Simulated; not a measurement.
# Cd2H4O4Er3Ni3Rh3, PBE: a self-consistent calculation at fixed positions

Program: an electronic-structure code (development build), plane waves with its own PAW datasets. The cell is a stack of two films. It was generated, and needn't be a real material.

## Input

Lengths are in Å, energies in eV and positions fractional. Keys for the starting density, mixing and convergence are left out.

```yaml
crystal:
  lattice:
    - [3.479342, 0.009346, -0.040494]
    - [-0.058688, 6.313263, -0.035878]
    - [-0.139777, -0.070248, 12.177294]
  atoms:
    - { symbol: Cd, position: [0.792609, 0.290364, 0.05249] }
    - { symbol: Cd, position: [0.289019, 0.795861, 0.200795] }
    - { symbol: H, position: [0.276294, 0.299448, 0.19695] }
    - { symbol: H, position: [0.799428, 0.813837, 0.058313] }
    - { symbol: H, position: [0.121276, 0.290223, 0.31909] }
    - { symbol: O, position: [0.816244, 0.897645, 0.328422] }
    - { symbol: O, position: [0.292839, 0.164903, 0.154013] }
    - { symbol: O, position: [0.767911, 0.671235, 0.10509] }
    - { symbol: H, position: [0.529974, 0.459676, 0.318934] }
    - { symbol: O, position: [0.227981, 0.475662, 0.32467] }
    - { symbol: Er, position: [0.595086, 0.424764, 0.900645] }
    - { symbol: Er, position: [0.614566, 0.534424, 0.576245] }
    - { symbol: Er, position: [0.620363, 0.038484, 0.683049] }
    - { symbol: Ni, position: [0.11522, 0.073417, 0.917319] }
    - { symbol: Ni, position: [0.092464, 0.703446, 0.771317] }
    - { symbol: Ni, position: [0.112733, 0.194681, 0.491688] }
    - { symbol: Rh, position: [0.611712, 0.830605, 0.90891] }
    - { symbol: Rh, position: [0.112867, 0.318762, 0.717819] }
    - { symbol: Rh, position: [0.111452, 0.826838, 0.537412] }
kpoints:
  mp_grid: { grid: [5, 3, 2], shift: [0.0, 0.0, 0.5] }
magnetization:
  spin_polarized: false
scf:
  occupations: { method: methfessel_paxton, width: 0.0504 }
  lower_state_search: "off"
hamiltonian:
  pseudopotentials: { kind: paw }
  xc: pbe
basis:
  ecutwfc: 420
```

## Result

- Free energy: -91817.2779 eV per cell, -4832.4883 eV per atom (its zero depends on the PAW datasets)
- Energy extrapolated to zero smearing: -91817.2787 eV per cell
- Valence electrons: 239
- k-points at the start of the run: 15
- Spin: not polarised

Electrons near each atom are the smooth valence density's integral over a sphere (radii in Å: Cd 1.40, H 0.66, O 0.95, Er 1.40, Ni 1.38, Rh 1.40). The spheres may overlap, only waves up to 11 Å⁻¹ are summed, and the values aren't ionic charges.

| Atom | Electrons |
|---|---|
| Cd 1 | 19.23 |
| Cd 2 | 18.65 |
| H 3 | 1.01 |
| H 4 | 0.86 |
| H 5 | 0.61 |
| O 6 | 5.36 |
| O 7 | 5.76 |
| O 8 | 5.70 |
| H 9 | 0.84 |
| O 10 | 5.70 |
| Er 11 | 20.65 |
| Er 12 | 20.26 |
| Er 13 | 20.35 |
| Ni 14 | 17.84 |
| Ni 15 | 17.59 |
| Ni 16 | 17.32 |
| Rh 17 | 16.45 |
| Rh 18 | 16.50 |
| Rh 19 | 16.26 |

Long-wave Fourier components of the smooth valence density, as its integral over the cell times exp(-iG·r), in electrons:

| h k l | d, Å | Re | Im |
|---|---|---|---|
| 0 0 1 | 12.174 | 11.4 | 49.3 |
| 0 1 0 | 6.313 | 5.45 | -2.12 |
| 0 0 2 | 6.087 | 10.5 | -13.0 |
| 0 1 -1 | 5.631 | -8.08 | -4.85 |
| 0 1 1 | 5.578 | 8.35 | -9.12 |
| 0 1 -2 | 4.407 | -2.23 | -27.1 |
| 0 1 2 | 4.357 | -3.76 | -23.7 |
| 0 0 3 | 4.058 | -15.9 | 29.6 |
| 1 0 0 | 3.479 | 8.66 | -5.08 |
| 0 1 -3 | 3.432 | 24.8 | -26.2 |
| 0 1 3 | 3.396 | -20.8 | -21.7 |
| 1 0 -1 | 3.365 | 1.09 | 19.4 |
| 1 0 1 | 3.324 | -25.1 | 19.3 |
| 0 2 0 | 3.156 | -21.6 | 11.6 |

This state isn't known to be the ground state.
